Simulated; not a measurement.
# B2Fe2Ho, PBE: a self-consistent calculation at fixed positions

Program: an electronic-structure code (development build), plane waves with its own PAW datasets. The cell matches entry 1510689 of the Crystallography Open Database, at 1.002 times its volume per atom.

## Input

Lengths are in Å, energies in eV and positions fractional. Keys for the starting density, mixing and convergence are left out.

```yaml
crystal:
  lattice:
    - [0.0, 3.529264, 0.0]
    - [3.529264, 0.0, 0.0]
    - [1.764632, 1.764632, -4.715524]
  atoms:
    - { symbol: B, position: [0.375, 0.375, 0.25] }
    - { symbol: B, position: [0.625, 0.625, 0.75] }
    - { symbol: Fe, position: [0.75, 0.25, 0.5] }
    - { symbol: Fe, position: [0.25, 0.75, 0.5] }
    - { symbol: Ho, position: [0.0, 0.0, 0.0] }
kpoints:
  mp_grid: { grid: [5, 5, 4], shift: [0.0, 0.0, 0.5] }
magnetization:
  spin_polarized: false
scf:
  occupations: { method: fermi_dirac }
  lower_state_search: "off"
hamiltonian:
  pseudopotentials: { kind: paw }
  xc: pbe
basis:
  ecutwfc: 420
```

## Result

- Free energy: -20591.3506 eV per cell, -4118.2701 eV per atom (its zero depends on the PAW datasets)
- Energy extrapolated to zero smearing: -20590.9684 eV per cell
- Valence electrons: 59
- k-points at the start of the run: 30
- Spin: not polarised

Electrons near each atom are the smooth valence density's integral over a sphere (radii in Å: B 1.15, Fe 1.40, Ho 1.40). The spheres may overlap, only waves up to 11 Å⁻¹ are summed, and the values aren't ionic charges.

| Atom | Electrons |
|---|---|
| B 1 | 2.89 |
| B 2 | 2.89 |
| Fe 3 | 16.33 |
| Fe 4 | 16.33 |
| Ho 5 | 19.08 |

Long-wave Fourier components of the smooth valence density, as its integral over the cell times exp(-iG·r), in electrons:

| h k l | d, Å | Re | Im |
|---|---|---|---|
| 0 0 1 | 4.715 | -10.5 | 0.00 |
| 0 1 0 | 3.305 | 12.2 | 0.00 |
| 0 1 1 | 3.305 | 12.2 | 0.00 |
| 1 0 0 | 3.305 | 12.2 | 0.00 |
| 1 0 1 | 3.305 | 12.2 | 0.00 |
| 1 1 1 | 2.496 | -6.58 | 0.00 |
| 1 -1 0 | 2.496 | -6.58 | 0.00 |
| 0 0 2 | 2.358 | 28.7 | 0.00 |
| 0 1 -1 | 2.348 | 12.3 | 0.00 |
| 1 0 -1 | 2.348 | 12.3 | 0.00 |
| 0 1 2 | 2.348 | 12.3 | 0.00 |
| 1 0 2 | 2.348 | 12.3 | 0.00 |
| 1 1 0 | 2.206 | 28.7 | 0.00 |
| 1 -1 1 | 2.206 | 28.7 | 0.00 |

This state isn't known to be the ground state.
